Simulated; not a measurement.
# Fe4B4Tm2, PBE: a self-consistent calculation at fixed positions

Program: an electronic-structure code (development build), plane waves with its own PAW datasets. The cell is disordered. It was generated, and needn't be a real material.

## Input

Lengths are in Å, energies in eV and positions fractional. Keys for the starting density, mixing and convergence are left out.

```yaml
crystal:
  lattice:
    - [4.790357, -0.539076, -0.434151]
    - [-0.039569, 4.633895, -0.445198]
    - [-0.421301, 0.314948, 5.765701]
  atoms:
    - { symbol: Fe, position: [0.318225, 0.362249, 0.482907] }
    - { symbol: Fe, position: [0.525184, 0.340635, 0.145582] }
    - { symbol: Fe, position: [0.785235, 0.598818, 0.563026] }
    - { symbol: Fe, position: [0.868546, 0.094439, 0.371318] }
    - { symbol: B, position: [0.144897, 0.480368, 0.768826] }
    - { symbol: B, position: [0.530596, 0.769299, 0.288805] }
    - { symbol: B, position: [0.350865, 0.822663, 0.599166] }
    - { symbol: B, position: [0.563819, 0.552597, 0.841354] }
    - { symbol: Tm, position: [0.781333, 0.097131, 0.820654] }
    - { symbol: Tm, position: [0.032091, 0.646945, 0.137359] }
kpoints:
  mp_grid: { grid: [4, 4, 3], shift: [0.5, 0.0, 0.5] }
magnetization:
  spin_polarized: false
scf:
  occupations: { method: fermi_dirac }
  lower_state_search: "off"
hamiltonian:
  pseudopotentials: { kind: paw }
  xc: pbe
basis:
  ecutwfc: 420
```

## Result

- Free energy: -44363.6658 eV per cell, -4436.3666 eV per atom (its zero depends on the PAW datasets)
- Energy extrapolated to zero smearing: -44363.1939 eV per cell
- Valence electrons: 122
- k-points at the start of the run: 24
- Spin: not polarised

Electrons near each atom are the smooth valence density's integral over a sphere (radii in Å: Fe 1.40, B 1.15, Tm 1.40). The spheres may overlap, only waves up to 11 Å⁻¹ are summed, and the values aren't ionic charges.

| Atom | Electrons |
|---|---|
| Fe 1 | 16.12 |
| Fe 2 | 16.02 |
| Fe 3 | 16.23 |
| Fe 4 | 15.94 |
| B 5 | 2.87 |
| B 6 | 2.81 |
| B 7 | 2.55 |
| B 8 | 2.89 |
| Tm 9 | 21.23 |
| Tm 10 | 21.23 |

Long-wave Fourier components of the smooth valence density, as its integral over the cell times exp(-iG·r), in electrons:

| h k l | d, Å | Re | Im |
|---|---|---|---|
| 0 0 1 | 5.698 | -7.88 | -11.5 |
| 1 0 0 | 4.738 | 11.6 | 26.2 |
| 0 1 0 | 4.618 | -15.0 | -12.9 |
| 1 0 -1 | 3.999 | 16.7 | 5.28 |
| 0 1 -1 | 3.698 | 0.82 | -8.28 |
| 1 -1 0 | 3.524 | 3.10 | 0.53 |
| 0 1 1 | 3.486 | 6.28 | 17.0 |
| 1 0 1 | 3.368 | -11.4 | -2.58 |
| 1 1 0 | 3.126 | 10.4 | 37.3 |
| 1 -1 -1 | 3.115 | -5.80 | -7.22 |
| 1 1 -1 | 2.939 | -2.81 | 15.6 |
| 1 -1 1 | 2.892 | -37.9 | -9.87 |
| 0 0 2 | 2.849 | 0.61 | -7.61 |
| 1 0 -2 | 2.653 | 7.90 | -13.5 |

This state isn't known to be the ground state.
